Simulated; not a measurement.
# ErO4Bi2Cd, r2SCAN: a self-consistent calculation at fixed positions

Program: an electronic-structure code (development build), plane waves with its own PAW datasets. The cell is a known structure type with other elements put in, at an estimated volume. It was generated, and needn't be a real material.

## Input

Lengths are in Å, energies in eV and positions fractional. Keys for the starting density, mixing and convergence are left out.

```yaml
crystal:
  lattice:
    - [3.83305, 0.0, 0.0]
    - [0.0, 3.83305, 0.0]
    - [0.0, 0.0, 8.857935]
  atoms:
    - { symbol: Er, position: [0.0, 0.0, 0.0] }
    - { symbol: O, position: [0.5, 0.0, 0.848] }
    - { symbol: O, position: [0.0, 0.5, 0.848] }
    - { symbol: O, position: [0.5, 0.0, 0.152] }
    - { symbol: O, position: [0.0, 0.5, 0.152] }
    - { symbol: Bi, position: [0.5, 0.5, 0.7196] }
    - { symbol: Bi, position: [0.5, 0.5, 0.2804] }
    - { symbol: Cd, position: [0.0, 0.0, 0.5] }
kpoints:
  mp_grid: { grid: [5, 5, 2], shift: [0.5, 0.5, 0.5] }
magnetization:
  spin_polarized: false
scf:
  occupations: { method: fermi_dirac }
  lower_state_search: standard
hamiltonian:
  pseudopotentials: { kind: paw }
  xc: r2scan
basis:
  ecutwfc: 500
```

## Result

- Free energy: -47463.8390 eV per cell, -5932.9799 eV per atom (its zero depends on the PAW datasets)
- Energy extrapolated to zero smearing: -47463.6413 eV per cell
- Valence electrons: 96
- k-points at the start of the run: 25 (the crystal's symmetry wasn't imposed)
- Spin: not polarised

Electrons near each atom are the smooth valence density's integral over a sphere (radii in Å: Er 1.40, O 0.95, Bi 1.40, Cd 1.40). The spheres may overlap, only waves up to 11 Å⁻¹ are summed, and the values aren't ionic charges.

| Atom | Electrons |
|---|---|
| Er 1 | 20.06 |
| O 2 | 5.73 |
| O 3 | 5.73 |
| O 4 | 5.73 |
| O 5 | 5.73 |
| Bi 6 | 12.78 |
| Bi 7 | 12.78 |
| Cd 8 | 18.72 |

Long-wave Fourier components of the smooth valence density, as its integral over the cell times exp(-iG·r), in electrons:

| h k l | d, Å | Re | Im |
|---|---|---|---|
| 0 0 1 | 8.858 | 10.0 | 0.00 |
| 0 0 2 | 4.429 | 7.17 | 0.00 |
| 0 1 0 | 3.833 | 12.7 | 0.00 |
| 1 0 0 | 3.833 | 12.7 | 0.00 |
| 0 1 1 | 3.518 | 4.77 | 0.00 |
| 0 1 -1 | 3.518 | 4.77 | 0.00 |
| 1 0 1 | 3.518 | 4.77 | 0.00 |
| 1 0 -1 | 3.518 | 4.77 | 0.00 |
| 0 0 3 | 2.953 | -7.87 | 0.00 |
| 0 1 2 | 2.898 | 41.3 | 0.00 |
| 0 1 -2 | 2.898 | 41.3 | 0.00 |
| 1 0 2 | 2.898 | 41.3 | 0.00 |
| 1 0 -2 | 2.898 | 41.3 | 0.00 |
| 1 1 0 | 2.710 | 23.0 | 0.00 |

This state isn't known to be the ground state.
